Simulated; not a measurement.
# Tl2Ba3Br2O5, a composed functional: a self-consistent calculation at fixed positions

Program: an electronic-structure code (development build), plane waves with its own PAW datasets. The cell is a known structure type with other elements put in, then strained and with its atoms displaced. It was generated, and needn't be a real material.

## Input

Lengths are in Å, energies in eV and positions fractional. Keys for the starting density, mixing and convergence are left out.

```yaml
crystal:
  lattice:
    - [-0.004522, 4.281702, 0.006094]
    - [4.296933, -0.004522, -0.003605]
    - [2.156718, 2.120821, -12.526885]
  atoms:
    - { symbol: Tl, position: [0.577853, 0.590382, 0.839229] }
    - { symbol: Tl, position: [0.38097, 0.445841, 0.161808] }
    - { symbol: Ba, position: [0.983669, 0.000966, 0.003809] }
    - { symbol: Ba, position: [0.155604, 0.167335, 0.668881] }
    - { symbol: Ba, position: [0.834762, 0.849461, 0.328519] }
    - { symbol: Br, position: [0.737682, 0.653501, 0.573907] }
    - { symbol: Br, position: [0.278911, 0.279902, 0.421458] }
    - { symbol: O, position: [0.525014, 0.526785, 0.99339] }
    - { symbol: O, position: [0.616219, 0.069734, 0.808709] }
    - { symbol: O, position: [0.069259, 0.577545, 0.81454] }
    - { symbol: O, position: [0.441336, 0.894736, 0.179277] }
    - { symbol: O, position: [0.960063, 0.402847, 0.174282] }
kpoints:
  mp_grid: { grid: [4, 4, 2], shift: [0.0, 0.5, 0.0] }
magnetization:
  spin_polarized: false
scf:
  occupations: { method: cold, width: 0.0408 }
  lower_state_search: "off"
hamiltonian:
  pseudopotentials: { kind: paw }
  xc: { exchange: r2scan, correlation: pbesol }
basis:
  ecutwfc: 500
```

## Result

- Free energy: -49325.8458 eV per cell, -4110.4872 eV per atom (its zero depends on the PAW datasets)
- Energy extrapolated to zero smearing: -49325.8458 eV per cell
- Valence electrons: 100
- k-points at the start of the run: 16
- Spin: not polarised

Electrons near each atom are the smooth valence density's integral over a sphere (radii in Å: Tl 1.40, Ba 1.40, Br 1.40, O 0.95). The spheres may overlap, only waves up to 11 Å⁻¹ are summed, and the values aren't ionic charges.

| Atom | Electrons |
|---|---|
| Tl 1 | 11.73 |
| Tl 2 | 11.98 |
| Ba 3 | 7.31 |
| Ba 4 | 7.41 |
| Ba 5 | 7.38 |
| Br 6 | 6.26 |
| Br 7 | 6.24 |
| O 8 | 5.79 |
| O 9 | 5.70 |
| O 10 | 5.69 |
| O 11 | 5.71 |
| O 12 | 5.83 |

Long-wave Fourier components of the smooth valence density, as its integral over the cell times exp(-iG·r), in electrons:

| h k l | d, Å | Re | Im |
|---|---|---|---|
| 0 0 1 | 12.528 | 17.4 | 0.16 |
| 0 0 2 | 6.264 | -13.1 | -0.88 |
| 0 1 1 | 4.236 | -10.8 | 2.31 |
| 0 1 0 | 4.234 | -13.5 | 2.09 |
| 1 0 0 | 4.223 | -8.72 | 0.47 |
| 1 0 1 | 4.218 | -15.3 | 0.14 |
| 0 0 3 | 4.176 | -17.9 | -1.57 |
| 0 1 2 | 3.824 | -6.53 | 1.37 |
| 0 1 -1 | 3.818 | -5.87 | 3.12 |
| 1 0 -1 | 3.815 | -1.93 | 0.80 |
| 1 0 2 | 3.806 | -8.07 | -0.38 |
| 0 1 3 | 3.265 | 9.76 | -3.83 |
| 1 0 -2 | 3.260 | 10.4 | 3.07 |
| 0 1 -2 | 3.259 | 7.59 | -1.65 |

This state isn't known to be the ground state.
